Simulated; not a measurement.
# LaO6Ba2Ru, PBE: a self-consistent calculation at fixed positions

Program: an electronic-structure code (development build), plane waves with its own PAW datasets. The cell matches entry 1534851 of the Crystallography Open Database, at 1.010 times its volume per atom.

## Input

Lengths are in Å, energies in eV and positions fractional. Keys for the starting density, mixing and convergence are left out.

```yaml
crystal:
  lattice:
    - [2.998796, 3.049956, 4.282774]
    - [3.001976, -3.029047, 4.282774]
    - [6.050107, 0.0, 0.0]
  atoms:
    - { symbol: La, position: [0.5, 0.5, 0.0] }
    - { symbol: O, position: [0.207, 0.749, 0.296] }
    - { symbol: O, position: [0.793, 0.251, 0.704] }
    - { symbol: O, position: [0.803, 0.247, 0.236] }
    - { symbol: O, position: [0.197, 0.753, 0.764] }
    - { symbol: Ba, position: [0.752, 0.74, 0.258] }
    - { symbol: Ba, position: [0.248, 0.26, 0.742] }
    - { symbol: Ru, position: [0.0, 0.0, 0.5] }
    - { symbol: O, position: [0.262, 0.188, 0.278] }
    - { symbol: O, position: [0.738, 0.812, 0.722] }
kpoints:
  mp_grid: { grid: [4, 4, 4], shift: [0.5, 0.0, 0.0] }
magnetization:
  spin_polarized: false
scf:
  occupations: { method: fermi_dirac }
  lower_state_search: "off"
hamiltonian:
  pseudopotentials: { kind: paw }
  xc: pbe
basis:
  ecutwfc: 420
```

## Result

- Free energy: -27441.0630 eV per cell, -2744.1063 eV per atom (its zero depends on the PAW datasets)
- Energy extrapolated to zero smearing: -27440.9316 eV per cell
- Valence electrons: 83
- k-points at the start of the run: 32
- Spin: not polarised

Electrons near each atom are the smooth valence density's integral over a sphere (radii in Å: La 1.40, O 0.95, Ba 1.40, Ru 1.40). The spheres may overlap, only waves up to 11 Å⁻¹ are summed, and the values aren't ionic charges.

| Atom | Electrons |
|---|---|
| La 1 | 8.46 |
| O 2 | 5.66 |
| O 3 | 5.66 |
| O 4 | 5.65 |
| O 5 | 5.65 |
| Ba 6 | 7.35 |
| Ba 7 | 7.35 |
| Ru 8 | 15.84 |
| O 9 | 5.66 |
| O 10 | 5.66 |

Long-wave Fourier components of the smooth valence density, as the integral over the cell of the density times exp(-iG·r), in electrons:

| h k l | d, Å | Re | Im |
|---|---|---|---|
| 1 0 0 | 4.963 | 11.4 | 0.00 |
| 0 0 1 | 4.955 | -10.2 | 0.00 |
| 0 1 0 | 4.952 | 9.02 | 0.00 |
| 1 1 1 | 4.928 | -9.62 | 0.00 |
| 0 1 1 | 4.289 | -18.0 | 0.00 |
| 1 0 1 | 4.287 | -17.8 | 0.00 |
| 1 1 0 | 4.283 | 17.5 | 0.00 |
| 1 0 -1 | 3.039 | -12.2 | 0.00 |
| 1 -1 0 | 3.039 | 11.4 | 0.00 |
| 0 1 -1 | 3.034 | -12.5 | 0.00 |
| 2 1 1 | 3.026 | -12.6 | 0.00 |
| 1 1 2 | 3.025 | 11.9 | 0.00 |
| 1 2 1 | 3.022 | -12.5 | 0.00 |
| 1 -1 -1 | 2.593 | -1.78 | 0.00 |

This state isn't known to be the ground state.
